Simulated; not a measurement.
# Be2Cl4, HSE06: a self-consistent calculation at fixed positions

Program: an electronic-structure code (development build), plane waves with its own PAW datasets. The cell is a known structure type with other elements put in, at an estimated volume. It was generated, and needn't be a real material.

## Input

Lengths are in Å, energies in eV and positions fractional. Keys for the starting density, mixing and convergence are left out.

```yaml
crystal:
  lattice:
    - [6.496454, 0.0, 0.0]
    - [0.0, 5.844944, 0.0]
    - [0.0, 0.0, 3.414538]
  atoms:
    - { symbol: Be, position: [0.0, 0.0, 0.0] }
    - { symbol: Be, position: [0.5, 0.5, 0.5] }
    - { symbol: Cl, position: [0.359, 0.27, 0.0] }
    - { symbol: Cl, position: [0.641, 0.73, 0.0] }
    - { symbol: Cl, position: [0.859, 0.23, 0.5] }
    - { symbol: Cl, position: [0.141, 0.77, 0.5] }
kpoints:
  mp_grid: { grid: [2, 2, 4], shift: [0, 0, 0] }
magnetization:
  spin_polarized: false
scf:
  occupations: { method: fermi_dirac }
hamiltonian:
  pseudopotentials: { kind: paw }
  xc: hse06
basis:
  ecutwfc: 420
```

## Result

The hybrid ran on the mesh above. Its free energy and density were then corrected to a 3×3×5 mesh, by adding the change that a PBE run showed between the two meshes.

- Free energy: -4511.9007 eV per cell, -751.9835 eV per atom (its zero depends on the PAW datasets)
- Valence electrons: 32
- k-points at the start of the run: 12
- Spin: not polarised

Electrons near each atom are the smooth valence density's integral over a sphere (radii in Å: Be 1.31, Cl 1.28). The spheres may overlap, only waves up to 11 Å⁻¹ are summed, and the values aren't ionic charges.

| Atom | Electrons |
|---|---|
| Be 1 | 1.26 |
| Be 2 | 1.26 |
| Cl 3 | 6.20 |
| Cl 4 | 6.20 |
| Cl 5 | 6.20 |
| Cl 6 | 6.20 |

Long-wave Fourier components of the smooth valence density, as its integral over the cell times exp(-iG·r), in electrons:

| h k l | d, Å | Re | Im |
|---|---|---|---|
| 1 1 0 | 4.345 | 3.16 | 0.00 |
| 1 -1 0 | 4.345 | 3.16 | 0.00 |
| 2 0 0 | 3.248 | -2.08 | 0.00 |
| 1 0 1 | 3.022 | -8.40 | 0.00 |
| 1 0 -1 | 3.022 | -8.40 | 0.00 |
| 0 1 1 | 2.948 | -1.26 | 0.00 |
| 0 1 -1 | 2.948 | -1.26 | 0.00 |
| 0 2 0 | 2.922 | -12.3 | 0.00 |
| 2 1 0 | 2.839 | 12.6 | 0.00 |
| 2 -1 0 | 2.839 | -12.6 | 0.00 |
| 1 1 1 | 2.685 | -8.95 | 0.00 |
| 1 1 -1 | 2.685 | -8.95 | 0.00 |
| 1 -1 1 | 2.685 | 8.95 | 0.00 |
| 1 -1 -1 | 2.685 | 8.95 | 0.00 |

This state isn't known to be the ground state.
